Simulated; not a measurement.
# Mn2Bi4Te8, PBE: a self-consistent calculation at fixed positions

Program: an electronic-structure code (development build), plane waves with its own PAW datasets. The cell is a slab in vacuum. It was generated, and needn't be a real material.

## Input

Lengths are in Å, energies in eV and positions fractional. Keys for the starting density, mixing and convergence are left out.

```yaml
crystal:
  lattice:
    - [4.4752, 0.0, 0.0]
    - [0.052022, 14.017879, 0.0]
    - [0.0, 0.0, 17.700193]
  atoms:
    - { symbol: Mn, position: [0.705628, 0.044344, 0.144799] }
    - { symbol: Mn, position: [0.200907, 0.069987, 0.356918] }
    - { symbol: Bi, position: [0.152457, 0.761713, 0.106244] }
    - { symbol: Bi, position: [0.639689, 0.804679, 0.32344] }
    - { symbol: Bi, position: [0.111461, 0.324899, 0.177078] }
    - { symbol: Bi, position: [0.687945, 0.383504, 0.388413] }
    - { symbol: Te, position: [0.671814, 0.650101, 0.199891] }
    - { symbol: Te, position: [0.200027, 0.689133, 0.418203] }
    - { symbol: Te, position: [0.644614, 0.418785, 0.067104] }
    - { symbol: Te, position: [0.146396, 0.470647, 0.283176] }
    - { symbol: Te, position: [0.062599, 0.145667, 0.055659] }
    - { symbol: Te, position: [0.664653, 0.198105, 0.263253] }
    - { symbol: Te, position: [0.653418, 0.872126, 0.036181] }
    - { symbol: Te, position: [0.167007, 0.926568, 0.229201] }
kpoints:
  mp_grid: { grid: [4, 2, 1], shift: [0.5, 0.0, 0.0] }
magnetization:
  spin_polarized: false
scf:
  occupations: { method: fermi_dirac }
  lower_state_search: "off"
hamiltonian:
  pseudopotentials: { kind: paw }
  xc: pbe
basis:
  ecutwfc: 420
```

## Result

- Free energy: -113213.8648 eV per cell, -8086.7046 eV per atom (its zero depends on the PAW datasets)
- Energy extrapolated to zero smearing: -113213.3497 eV per cell
- Valence electrons: 218
- k-points at the start of the run: 4
- Spin: not polarised

Electrons near each atom are the smooth valence density's integral over a sphere (radii in Å: Mn 1.40, Bi 1.40, Te 1.40). The spheres may overlap, only waves up to 11 Å⁻¹ are summed, and the values aren't ionic charges.

| Atom | Electrons |
|---|---|
| Mn 1 | 13.88 |
| Mn 2 | 13.72 |
| Bi 3 | 12.69 |
| Bi 4 | 12.64 |
| Bi 5 | 12.72 |
| Bi 6 | 12.66 |
| Te 7 | 14.00 |
| Te 8 | 13.95 |
| Te 9 | 13.92 |
| Te 10 | 13.99 |
| Te 11 | 13.94 |
| Te 12 | 13.96 |
| Te 13 | 14.03 |
| Te 14 | 13.99 |

Long-wave Fourier components of the smooth valence density, as its integral over the cell times exp(-iG·r), in electrons:

| h k l | d, Å | Re | Im |
|---|---|---|---|
| 0 0 1 | 17.700 | 33.3 | -153 |
| 0 1 0 | 14.018 | 11.4 | 2.92 |
| 0 1 1 | 10.989 | 16.8 | -11.5 |
| 0 1 -1 | 10.989 | 19.1 | 0.84 |
| 0 0 2 | 8.850 | -30.2 | -18.3 |
| 0 1 2 | 7.484 | -2.67 | -5.02 |
| 0 1 -2 | 7.484 | 4.08 | 18.4 |
| 0 2 0 | 7.009 | -9.61 | 12.6 |
| 0 2 1 | 6.517 | 6.82 | 16.2 |
| 0 2 -1 | 6.517 | -3.59 | 8.31 |
| 0 0 3 | 5.900 | 17.2 | -30.4 |
| 0 2 2 | 5.495 | -2.69 | 5.38 |
| 0 2 -2 | 5.495 | -9.43 | 3.78 |
| 0 1 3 | 5.438 | 12.1 | -5.48 |

This state isn't known to be the ground state.
